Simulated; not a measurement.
# Te5Pr2Se2, PBE: a self-consistent calculation at fixed positions

Program: an electronic-structure code (development build), plane waves with its own PAW datasets. The cell is a crystal's, with a point defect. It was generated, and needn't be a real material.

## Input

Lengths are in Å, energies in eV and positions fractional. Keys for the starting density, mixing and convergence are left out.

```yaml
crystal:
  lattice:
    - [4.353382, 0.022771, -0.004732]
    - [2.10973, -12.499894, -0.095904]
    - [0.004731, -0.031801, -4.479966]
  atoms:
    - { symbol: Te, position: [0.574339, 0.857821, 0.758233] }
    - { symbol: Te, position: [0.457098, 0.147766, 0.23024] }
    - { symbol: Te, position: [0.969042, 0.145075, 0.752089] }
    - { symbol: Te, position: [0.064292, 0.853999, 0.215726] }
    - { symbol: Pr, position: [0.186027, 0.6627, 0.778074] }
    - { symbol: Pr, position: [0.826119, 0.354355, 0.263299] }
    - { symbol: Se, position: [0.31134, 0.407505, 0.76801] }
    - { symbol: Se, position: [0.654517, 0.590254, 0.258052] }
    - { symbol: Te, position: [0.714314, 0.002323, 0.527908] }
kpoints:
  mp_grid: { grid: [4, 2, 4], shift: [0.5, 0.0, 0.5] }
magnetization:
  spin_polarized: false
scf:
  occupations: { method: fermi_dirac }
  lower_state_search: "off"
hamiltonian:
  pseudopotentials: { kind: paw }
  xc: pbe
basis:
  ecutwfc: 420
```

## Result

- Free energy: -59705.1696 eV per cell, -6633.9077 eV per atom (its zero depends on the PAW datasets)
- Energy extrapolated to zero smearing: -59704.6613 eV per cell
- Valence electrons: 138
- k-points at the start of the run: 16
- Spin: not polarised

Electrons near each atom are the smooth valence density's integral over a sphere (radii in Å: Te 1.40, Pr 1.40, Se 1.40). The spheres may overlap, only waves up to 11 Å⁻¹ are summed, and the values aren't ionic charges.

| Atom | Electrons |
|---|---|
| Te 1 | 14.50 |
| Te 2 | 14.36 |
| Te 3 | 14.28 |
| Te 4 | 14.27 |
| Pr 5 | 10.37 |
| Pr 6 | 10.36 |
| Se 7 | 14.98 |
| Se 8 | 15.00 |
| Te 9 | 14.90 |

Long-wave Fourier components of the smooth valence density, as its integral over the cell times exp(-iG·r), in electrons:

| h k l | d, Å | Re | Im |
|---|---|---|---|
| 0 1 0 | 12.510 | 13.0 | 0.06 |
| 0 2 0 | 6.255 | 4.35 | 0.77 |
| 0 0 1 | 4.480 | -5.41 | 2.30 |
| 1 0 0 | 4.296 | -7.46 | 9.79 |
| 1 1 0 | 4.281 | 2.83 | 11.0 |
| 0 1 1 | 4.237 | -8.84 | 5.56 |
| 0 1 -1 | 4.198 | -10.6 | -1.59 |
| 0 3 0 | 4.170 | -12.4 | -2.01 |
| 1 -1 0 | 3.876 | 5.83 | 12.5 |
| 1 2 0 | 3.842 | -3.40 | 15.3 |
| 0 2 1 | 3.667 | -21.3 | 2.78 |
| 0 2 -1 | 3.617 | -2.48 | 0.86 |
| 1 -2 0 | 3.302 | -15.8 | 8.59 |
| 1 3 0 | 3.267 | -17.0 | 4.77 |

This state isn't known to be the ground state.
